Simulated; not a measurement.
# Sb2Te2I2, PBE: a self-consistent calculation at fixed positions

Program: an electronic-structure code (development build), plane waves with its own PAW datasets. The cell is strained, with displaced atoms. It was generated, and needn't be a real material.

## Input

Lengths are in Å, energies in eV and positions fractional. Keys for the starting density, mixing and convergence are left out.

```yaml
crystal:
  lattice:
    - [7.263249, 0.067448, 0.206977]
    - [0.553182, 6.040689, 3.889689]
    - [-1.031976, -1.198259, 4.088739]
  atoms:
    - { symbol: Sb, position: [0.73146, 0.507579, 0.608617] }
    - { symbol: Sb, position: [0.24741, 0.479519, 0.392571] }
    - { symbol: Te, position: [0.097806, 0.252098, 0.92597] }
    - { symbol: Te, position: [0.902428, 0.736517, 0.110243] }
    - { symbol: I, position: [0.651608, 0.203712, 0.223594] }
    - { symbol: I, position: [0.356924, 0.783415, 0.794583] }
kpoints:
  mp_grid: { grid: [3, 3, 5], shift: [0.5, 0.5, 0.0] }
magnetization:
  spin_polarized: false
scf:
  occupations: { method: fermi_dirac, width: 0.0218 }
  lower_state_search: "off"
hamiltonian:
  pseudopotentials: { kind: paw }
  xc: pbe
basis:
  ecutwfc: 420
```

## Result

- Free energy: -41955.8134 eV per cell, -6992.6356 eV per atom (its zero depends on the PAW datasets)
- Energy extrapolated to zero smearing: -41955.8134 eV per cell
- Valence electrons: 96
- k-points at the start of the run: 23
- Spin: not polarised

Electrons near each atom are the smooth valence density's integral over a sphere (radii in Å: Sb 1.40, Te 1.40, I 1.40). The spheres may overlap, only waves up to 11 Å⁻¹ are summed, and the values aren't ionic charges.

| Atom | Electrons |
|---|---|
| Sb 1 | 12.86 |
| Sb 2 | 12.92 |
| Te 3 | 14.03 |
| Te 4 | 14.05 |
| I 5 | 15.05 |
| I 6 | 15.05 |

Long-wave Fourier components of the smooth valence density, as its integral over the cell times exp(-iG·r), in electrons:

| h k l | d, Å | Re | Im |
|---|---|---|---|
| 1 0 0 | 7.008 | 3.64 | 0.37 |
| 0 1 0 | 6.872 | -20.1 | -0.79 |
| 1 1 0 | 5.363 | 0.60 | -0.42 |
| 1 -1 0 | 4.550 | -8.09 | 1.24 |
| 0 0 1 | 4.107 | 8.12 | -2.47 |
| 0 1 1 | 4.074 | 4.90 | 0.03 |
| 1 0 -1 | 3.999 | 0.01 | 1.28 |
| 1 -1 -1 | 3.772 | 9.20 | 1.06 |
| 2 0 0 | 3.504 | -18.6 | -2.21 |
| 0 2 0 | 3.436 | -21.2 | -1.51 |
| 2 1 0 | 3.350 | -22.9 | 2.90 |
| 1 1 1 | 3.316 | 30.4 | 0.52 |
| 1 2 0 | 3.305 | 7.07 | 0.32 |
| 1 0 1 | 3.215 | 22.6 | -4.10 |

This state isn't known to be the ground state.
